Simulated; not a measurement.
# PF6, a composed functional: a self-consistent calculation at fixed positions

Program: an electronic-structure code (development build), plane waves with its own PAW datasets. The system is an isolated atom, molecule or cluster in a periodic box.

## Input

Lengths are in Å, energies in eV and positions fractional. Keys for the starting density, mixing and convergence are left out.

```yaml
crystal:
  lattice:
    - [11.842486, 0.0, 0.0]
    - [0.0, 11.842486, 0.0]
    - [0.0, 0.0, 11.842486]
  atoms:
    - { symbol: P, position: [0.5, 0.5, 0.5], spin: 1.0 }
    - { symbol: F, position: [0.630109183, 0.5, 0.5] }
    - { symbol: F, position: [0.5, 0.630109183, 0.5] }
    - { symbol: F, position: [0.369890817, 0.5, 0.5] }
    - { symbol: F, position: [0.5, 0.369890817, 0.5] }
    - { symbol: F, position: [0.5, 0.5, 0.630109183] }
    - { symbol: F, position: [0.5, 0.5, 0.369890817] }
kpoints:
  mp_grid: { grid: [1, 1, 1], shift: [0.0, 0.0, 0.0] }
magnetization:
  spin_polarized: true
scf:
  occupations: { method: fermi_dirac }
hamiltonian:
  pseudopotentials: { kind: paw }
  xc: { exchange: b88, correlation: lyp }
basis:
  ecutwfc: 420
```

## Result

- Free energy: -5621.5966 eV per cell, -803.0852 eV per atom (its zero depends on the PAW datasets)
- Energy extrapolated to zero smearing: -5621.4927 eV per cell
- Valence electrons: 47
- k-points at the start of the run: 1
- Spin: collinear
- Total spin moment of the cell: about -0.9 μB

Electrons near each atom are the smooth valence density's integral over a sphere (radii in Å: P 1.39, F 0.96). The spheres may overlap, only waves up to 11 Å⁻¹ are summed, and the values aren't ionic charges. The spin moments are the program's own, from other spheres that don't overlap.

| Atom | Electrons | Spin moment, μB |
|---|---|---|
| P 1 | 13.57 | 0.01 |
| F 2 | 6.83 | -0.13 |
| F 3 | 6.83 | -0.13 |
| F 4 | 6.83 | -0.13 |
| F 5 | 6.83 | -0.13 |
| F 6 | 6.83 | -0.13 |
| F 7 | 6.83 | -0.13 |

Long-wave Fourier components of the smooth valence density, as its integral over the cell times exp(-iG·r), in electrons:

| h k l | d, Å | Re | Im |
|---|---|---|---|
| 0 0 1 | 11.842 | -41.5 | 0.00 |
| 0 1 0 | 11.842 | -41.5 | 0.00 |
| 1 0 0 | 11.842 | -41.5 | 0.00 |
| 0 1 1 | 8.374 | 36.2 | 0.00 |
| 0 1 -1 | 8.374 | 36.2 | 0.00 |
| 1 0 1 | 8.374 | 36.2 | 0.00 |
| 1 0 -1 | 8.374 | 36.2 | 0.00 |
| 1 1 0 | 8.374 | 36.2 | 0.00 |
| 1 -1 0 | 8.374 | 36.2 | 0.00 |
| 1 1 1 | 6.837 | -31.1 | 0.00 |
| 1 1 -1 | 6.837 | -31.1 | 0.00 |
| 1 -1 1 | 6.837 | -31.1 | 0.00 |
| 1 -1 -1 | 6.837 | -31.1 | 0.00 |
| 0 0 2 | 5.921 | 28.8 | 0.00 |

This state isn't known to be the ground state.
